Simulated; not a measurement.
# Cr2Ni2O6, r2SCAN: a self-consistent calculation at fixed positions

Program: an electronic-structure code (development build), plane waves with its own PAW datasets. The cell is a known structure type with other elements put in, at an estimated volume. It was generated, and needn't be a real material.

## Input

Lengths are in Å, energies in eV and positions fractional. Keys for the starting density, mixing and convergence are left out.

```yaml
crystal:
  lattice:
    - [2.21711011, -4.29098825, 0.0]
    - [2.21711011, -1.57271341, -3.99238727]
    - [5.26092571, 0.0, 0.0]
  atoms:
    - { symbol: Cr, position: [0.642, 0.642, 0.074] }
    - { symbol: Cr, position: [0.358, 0.358, 0.926] }
    - { symbol: Ni, position: [0.858, 0.858, 0.426] }
    - { symbol: Ni, position: [0.142, 0.142, 0.574] }
    - { symbol: O, position: [0.055, 0.75, 0.75] }
    - { symbol: O, position: [0.445, 0.055, 0.75] }
    - { symbol: O, position: [0.75, 0.445, 0.75] }
    - { symbol: O, position: [0.945, 0.25, 0.25] }
    - { symbol: O, position: [0.555, 0.945, 0.25] }
    - { symbol: O, position: [0.25, 0.555, 0.25] }
kpoints:
  mp_grid: { grid: [5, 5, 4], shift: [0.0, 0.0, 0.5] }
magnetization:
  spin_polarized: false
scf:
  occupations: { method: fermi_dirac, width: 0.0444 }
  lower_state_search: "off"
hamiltonian:
  pseudopotentials: { kind: paw }
  xc: r2scan
basis:
  ecutwfc: 500
```

## Result

- Free energy: -21865.8732 eV per cell, -2186.5873 eV per atom (its zero depends on the PAW datasets)
- Energy extrapolated to zero smearing: -21865.8464 eV per cell
- Valence electrons: 100
- k-points at the start of the run: 50
- Spin: not polarised

Electrons near each atom are the smooth valence density's integral over a sphere (radii in Å: Cr 1.40, Ni 1.38, O 0.95). The spheres may overlap, only waves up to 11 Å⁻¹ are summed, and the values aren't ionic charges.

| Atom | Electrons |
|---|---|
| Cr 1 | 14.55 |
| Cr 2 | 14.55 |
| Ni 3 | 18.54 |
| Ni 4 | 18.54 |
| O 5 | 5.77 |
| O 6 | 5.77 |
| O 7 | 5.77 |
| O 8 | 5.77 |
| O 9 | 5.77 |
| O 10 | 5.77 |

Long-wave Fourier components of the smooth valence density, as the integral over the cell of the density times exp(-iG·r), in electrons:

| h k l | d, Å | Re | Im |
|---|---|---|---|
| 0 0 1 | 4.461 | -7.57 | 0.00 |
| 1 0 0 | 3.992 | 5.35 | 0.00 |
| 1 1 1 | 3.992 | 5.35 | 0.00 |
| 0 1 0 | 3.992 | 5.35 | 0.00 |
| 1 0 1 | 3.547 | -13.5 | 0.00 |
| 0 1 1 | 3.547 | -13.5 | 0.00 |
| 1 1 0 | 3.547 | -13.5 | 0.00 |
| 1 1 2 | 2.613 | -35.6 | 0.00 |
| 1 0 -1 | 2.613 | -35.6 | 0.00 |
| 0 1 -1 | 2.613 | -35.6 | 0.00 |
| 1 -1 0 | 2.415 | 28.9 | 0.00 |
| 2 1 1 | 2.415 | 28.9 | 0.00 |
| 1 2 1 | 2.415 | 28.9 | 0.00 |
| 0 1 2 | 2.255 | -2.00 | 0.00 |

This state isn't known to be the ground state. Spin polarisation was switched off, and a magnetic state may lie much lower.
